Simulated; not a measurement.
# S8InFeCr4, r2SCAN: a self-consistent calculation at fixed positions

Program: an electronic-structure code (development build), plane waves with its own PAW datasets. The cell is a known structure type with other elements put in, at an estimated volume. It was generated, and needn't be a real material.

## Input

Lengths are in Å, energies in eV and positions fractional. Keys for the starting density, mixing and convergence are left out.

```yaml
crystal:
  lattice:
    - [0.0, 4.98606621, 4.98606621]
    - [4.98606621, 0.0, 4.98606621]
    - [4.98606621, 4.98606621, 0.0]
  atoms:
    - { symbol: S, position: [0.6148, 0.6148, 0.6148] }
    - { symbol: S, position: [0.1556, 0.6148, 0.6148] }
    - { symbol: S, position: [0.6148, 0.6148, 0.1556] }
    - { symbol: S, position: [0.6148, 0.1556, 0.6148] }
    - { symbol: S, position: [0.1317, 0.1317, 0.1317] }
    - { symbol: S, position: [0.6049, 0.1317, 0.1317] }
    - { symbol: S, position: [0.1317, 0.1317, 0.6049] }
    - { symbol: S, position: [0.1317, 0.6049, 0.1317] }
    - { symbol: In, position: [0.75, 0.75, 0.75] }
    - { symbol: Fe, position: [0.0, 0.0, 0.0] }
    - { symbol: Cr, position: [0.3749, 0.3749, 0.3749] }
    - { symbol: Cr, position: [0.8753, 0.3749, 0.3749] }
    - { symbol: Cr, position: [0.3749, 0.3749, 0.8753] }
    - { symbol: Cr, position: [0.3749, 0.8753, 0.3749] }
kpoints:
  mp_grid: { grid: [3, 3, 3], shift: [0.0, 0.0, 0.0] }
magnetization:
  spin_polarized: false
scf:
  occupations: { method: fermi_dirac }
  lower_state_search: "off"
hamiltonian:
  pseudopotentials: { kind: paw }
  xc: r2scan
basis:
  ecutwfc: 500
```

## Result

- Free energy: -30879.0500 eV per cell, -2205.6464 eV per atom (its zero depends on the PAW datasets)
- Energy extrapolated to zero smearing: -30878.7285 eV per cell
- Valence electrons: 133
- k-points at the start of the run: 4
- Spin: not polarised

Electrons near each atom are the smooth valence density's integral over a sphere (radii in Å: S 1.32, In 1.40, Fe 1.40, Cr 1.40). The spheres may overlap, only waves up to 11 Å⁻¹ are summed, and the values aren't ionic charges.

| Atom | Electrons |
|---|---|
| S 1 | 5.56 |
| S 2 | 5.56 |
| S 3 | 5.56 |
| S 4 | 5.56 |
| S 5 | 5.45 |
| S 6 | 5.45 |
| S 7 | 5.45 |
| S 8 | 5.45 |
| In 9 | 11.85 |
| Fe 10 | 15.77 |
| Cr 11 | 13.43 |
| Cr 12 | 13.43 |
| Cr 13 | 13.43 |
| Cr 14 | 13.43 |

Long-wave Fourier components of the smooth valence density, as its integral over the cell times exp(-iG·r), in electrons:

| h k l | d, Å | Re | Im |
|---|---|---|---|
| 0 0 1 | 5.757 | -5.14 | -8.74 |
| 0 1 0 | 5.757 | -5.14 | -8.74 |
| 1 0 0 | 5.757 | -5.14 | -8.74 |
| 1 1 1 | 5.757 | -5.14 | 8.74 |
| 0 1 1 | 4.986 | 4.41 | 0.00 |
| 1 0 1 | 4.986 | 4.41 | 0.00 |
| 1 1 0 | 4.986 | 4.41 | 0.00 |
| 1 2 1 | 3.526 | 21.1 | 0.00 |
| 2 1 1 | 3.526 | 21.1 | 0.00 |
| 0 1 -1 | 3.526 | 21.1 | 0.00 |
| 1 0 -1 | 3.526 | 21.1 | 0.00 |
| 1 1 2 | 3.526 | 21.1 | 0.00 |
| 1 -1 0 | 3.526 | 21.1 | 0.00 |
| 0 1 2 | 3.007 | 24.2 | -20.4 |

This state isn't known to be the ground state.
